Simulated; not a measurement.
# Ho3Sb, r2SCAN: a self-consistent calculation at fixed positions

Program: an electronic-structure code (development build), plane waves with its own PAW datasets. The cell is a known structure type with other elements put in, then strained and with its atoms displaced. It was generated, and needn't be a real material.

## Input

Lengths are in Å, energies in eV and positions fractional. Keys for the starting density, mixing and convergence are left out.

```yaml
crystal:
  lattice:
    - [-0.147211, 3.785574, 3.827289]
    - [3.966476, -0.10213, 3.782208]
    - [4.112599, 3.886615, -0.248253]
  atoms:
    - { symbol: Ho, position: [0.503981, 0.508039, 0.494592] }
    - { symbol: Ho, position: [0.251884, 0.234147, 0.255999] }
    - { symbol: Ho, position: [0.763945, 0.755885, 0.737683] }
    - { symbol: Sb, position: [0.005774, 0.993967, 0.002117] }
kpoints:
  mp_grid: { grid: [4, 4, 4], shift: [0.0, 0.0, 0.0] }
magnetization:
  spin_polarized: false
scf:
  occupations: { method: fermi_dirac }
  lower_state_search: standard
hamiltonian:
  pseudopotentials: { kind: paw }
  xc: r2scan
basis:
  ecutwfc: 500
```

## Result

- Free energy: -40484.4798 eV per cell, -10121.1200 eV per atom (its zero depends on the PAW datasets)
- Energy extrapolated to zero smearing: -40483.9121 eV per cell
- Valence electrons: 78
- k-points at the start of the run: 36
- Spin: not polarised

Electrons near each atom are the smooth valence density's integral over a sphere (radii in Å: Ho 1.40, Sb 1.40). The spheres may overlap, only waves up to 11 Å⁻¹ are summed, and the values aren't ionic charges.

| Atom | Electrons |
|---|---|
| Ho 1 | 18.95 |
| Ho 2 | 18.91 |
| Ho 3 | 18.91 |
| Sb 4 | 13.04 |

Long-wave Fourier components of the smooth valence density, as its integral over the cell times exp(-iG·r), in electrons:

| h k l | d, Å | Re | Im |
|---|---|---|---|
| 0 0 1 | 4.777 | -7.20 | -0.78 |
| 1 0 0 | 4.610 | -3.87 | -0.07 |
| 0 1 0 | 4.556 | -2.80 | 1.37 |
| 1 1 1 | 4.394 | -6.69 | 0.56 |
| 0 1 1 | 4.105 | -5.06 | -1.66 |
| 1 1 0 | 3.917 | -4.86 | -0.60 |
| 1 0 1 | 3.883 | -4.96 | 0.55 |
| 1 0 -1 | 2.943 | 48.7 | -2.85 |
| 0 1 -1 | 2.832 | 47.3 | -0.38 |
| 1 -1 0 | 2.825 | 47.3 | -2.39 |
| 1 1 2 | 2.817 | 47.3 | 0.24 |
| 1 2 1 | 2.736 | 46.0 | -0.13 |
| 2 1 1 | 2.689 | 45.4 | -2.42 |
| 0 1 2 | 2.514 | -3.33 | -0.04 |

This state isn't known to be the ground state.
